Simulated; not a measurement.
# Ce2Na2S4, r2SCAN +U: a self-consistent calculation at fixed positions

Program: an electronic-structure code (development build), plane waves with its own PAW datasets. The cell is a known structure type with other elements put in, at an estimated volume. It was generated, and needn't be a real material.

## Input

Lengths are in Å, energies in eV and positions fractional. Keys for the starting density, mixing and convergence are left out.

```yaml
crystal:
  lattice:
    - [2.022969, 3.503887, 0.0]
    - [-2.022969, 1.167966, 6.880321]
    - [4.045938, -2.335921, 6.880321]
  atoms:
    - { symbol: Ce, position: [0.0, 0.0, 0.5], spin: -1.0 }
    - { symbol: Ce, position: [0.5, 0.5, 0.0], spin: 1.0 }
    - { symbol: Na, position: [0.0, 0.0, 0.0] }
    - { symbol: Na, position: [0.5, 0.5, 0.5] }
    - { symbol: S, position: [0.0, 0.48292, 0.24146] }
    - { symbol: S, position: [0.5, 0.98292, 0.74146] }
    - { symbol: S, position: [0.0, 0.51708, 0.75854] }
    - { symbol: S, position: [0.5, 0.01708, 0.25854] }
kpoints:
  mp_grid: { grid: [5, 3, 3], shift: [0.5, 0.0, 0.5] }
magnetization:
  spin_polarized: true
scf:
  occupations: { method: fermi_dirac }
hamiltonian:
  pseudopotentials: { kind: paw }
  xc: r2scan
  hubbard:
    projectors: all-electron-ortho-atomic
    sites: [{ species: Ce, l: f, u_eff: 5.5 }, { species: S, l: p, u_eff: 0.0 }]
    v: [{ species: [Ce, S], l: [f, p], v: 0.35, r_cut: 3.36 }]
basis:
  ecutwfc: 500
```

## Result

- Free energy: -19795.4404 eV per cell, -2474.4300 eV per atom (its zero depends on the PAW datasets)
- Energy extrapolated to zero smearing: -19795.4404 eV per cell
- Valence electrons: 66
- k-points at the start of the run: 15
- Spin: collinear
- Total spin moment of the cell: about 0.0 μB

Electrons near each atom are the smooth valence density's integral over a sphere (radii in Å: Ce 1.40, Na 1.40, S 1.32). The spheres may overlap, only waves up to 11 Å⁻¹ are summed, and the values aren't ionic charges. The spin moments are the program's own, from other spheres that don't overlap.

| Atom | Electrons | Spin moment, μB |
|---|---|---|
| Ce 1 | 9.32 | -0.98 |
| Ce 2 | 9.32 | 0.98 |
| Na 3 | 8.20 | 0.00 |
| Na 4 | 8.20 | 0.00 |
| S 5 | 5.45 | -0.01 |
| S 6 | 5.45 | 0.01 |
| S 7 | 5.45 | -0.01 |
| S 8 | 5.45 | 0.01 |

Long-wave Fourier components of the smooth valence density, as its integral over the cell times exp(-iG·r), in electrons:

| h k l | d, Å | Re | Im |
|---|---|---|---|
| 0 1 1 | 6.880 | -6.15 | 0.00 |
| 1 0 1 | 3.454 | 3.52 | 0.00 |
| 1 0 -1 | 3.454 | 3.52 | 0.00 |
| 0 1 -1 | 3.454 | 3.52 | 0.00 |
| 0 2 2 | 3.440 | 12.6 | 0.00 |
| 1 -1 0 | 3.318 | 11.9 | 0.00 |
| 1 1 0 | 3.318 | 11.9 | 0.00 |
| 0 0 2 | 3.318 | 11.9 | 0.00 |
| 0 2 0 | 2.899 | 31.7 | 0.00 |
| 1 1 2 | 2.899 | 31.7 | 0.00 |
| 1 -1 -2 | 2.899 | 31.7 | 0.00 |
| 1 -2 -1 | 2.671 | 7.61 | 0.00 |
| 1 2 1 | 2.671 | 7.61 | 0.00 |
| 0 1 3 | 2.671 | 7.61 | 0.00 |

This state isn't known to be the ground state. An open f shell has many self-consistent states, and a run often ends in a higher one.
